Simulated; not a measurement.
# Nb2Se2B, a composed functional: a self-consistent calculation at fixed positions

Program: an electronic-structure code (development build), plane waves with its own PAW datasets. The cell is a known structure type with other elements put in, at an estimated volume. It was generated, and needn't be a real material.

## Input

Lengths are in Å, energies in eV and positions fractional. Keys for the starting density, mixing and convergence are left out.

```yaml
crystal:
  lattice:
    - [3.395528, 0.0, 0.0]
    - [-1.697764, 2.940616, 0.0]
    - [0.0, 0.0, 8.877815]
  atoms:
    - { symbol: Nb, position: [0.3333, 0.6667, 0.141] }
    - { symbol: Nb, position: [0.6667, 0.3333, 0.859] }
    - { symbol: Se, position: [0.3333, 0.6667, 0.667] }
    - { symbol: Se, position: [0.6667, 0.3333, 0.333] }
    - { symbol: B, position: [0.0, 0.0, 0.0] }
kpoints:
  mp_grid: { grid: [6, 6, 2], shift: [0.0, 0.0, 0.0] }
magnetization:
  spin_polarized: false
scf:
  occupations: { method: fermi_dirac, width: 0.0432 }
  lower_state_search: "off"
hamiltonian:
  pseudopotentials: { kind: paw }
  xc:
    exchange: { pbe: { weight: 1.0, kappa: 0.78, mu: 0.1731 } }
    correlation: pbe
basis:
  ecutwfc: 420
```

## Result

- Free energy: -20090.2770 eV per cell, -4018.0554 eV per atom (its zero depends on the PAW datasets)
- Energy extrapolated to zero smearing: -20090.2696 eV per cell
- Valence electrons: 61
- k-points at the start of the run: 26
- Spin: not polarised

Electrons near each atom are the smooth valence density's integral over a sphere (radii in Å: Nb 1.40, Se 1.40, B 1.15). The spheres may overlap, only waves up to 11 Å⁻¹ are summed, and the values aren't ionic charges.

| Atom | Electrons |
|---|---|
| Nb 1 | 11.47 |
| Nb 2 | 11.47 |
| Se 3 | 15.10 |
| Se 4 | 15.10 |
| B 5 | 3.05 |

Long-wave Fourier components of the smooth valence density, as its integral over the cell times exp(-iG·r), in electrons:

| h k l | d, Å | Re | Im |
|---|---|---|---|
| 0 0 1 | 8.878 | 2.69 | 0.00 |
| 0 0 2 | 4.439 | -14.8 | 0.00 |
| 0 0 3 | 2.959 | 11.2 | 0.00 |
| 1 0 0 | 2.941 | -15.9 | 0.00 |
| 0 1 0 | 2.941 | -15.9 | 0.00 |
| 1 -1 0 | 2.941 | -16.0 | 0.00 |
| 1 0 1 | 2.792 | 9.76 | 0.00 |
| 1 0 -1 | 2.792 | -4.74 | 0.00 |
| 0 1 1 | 2.792 | -4.74 | 0.00 |
| 0 1 -1 | 2.792 | 9.76 | 0.00 |
| 1 -1 1 | 2.792 | -4.74 | 0.00 |
| 1 -1 -1 | 2.792 | 9.76 | 0.00 |
| 0 1 2 | 2.451 | 29.5 | 0.00 |
| 0 1 -2 | 2.451 | -16.1 | 0.00 |

This state isn't known to be the ground state.
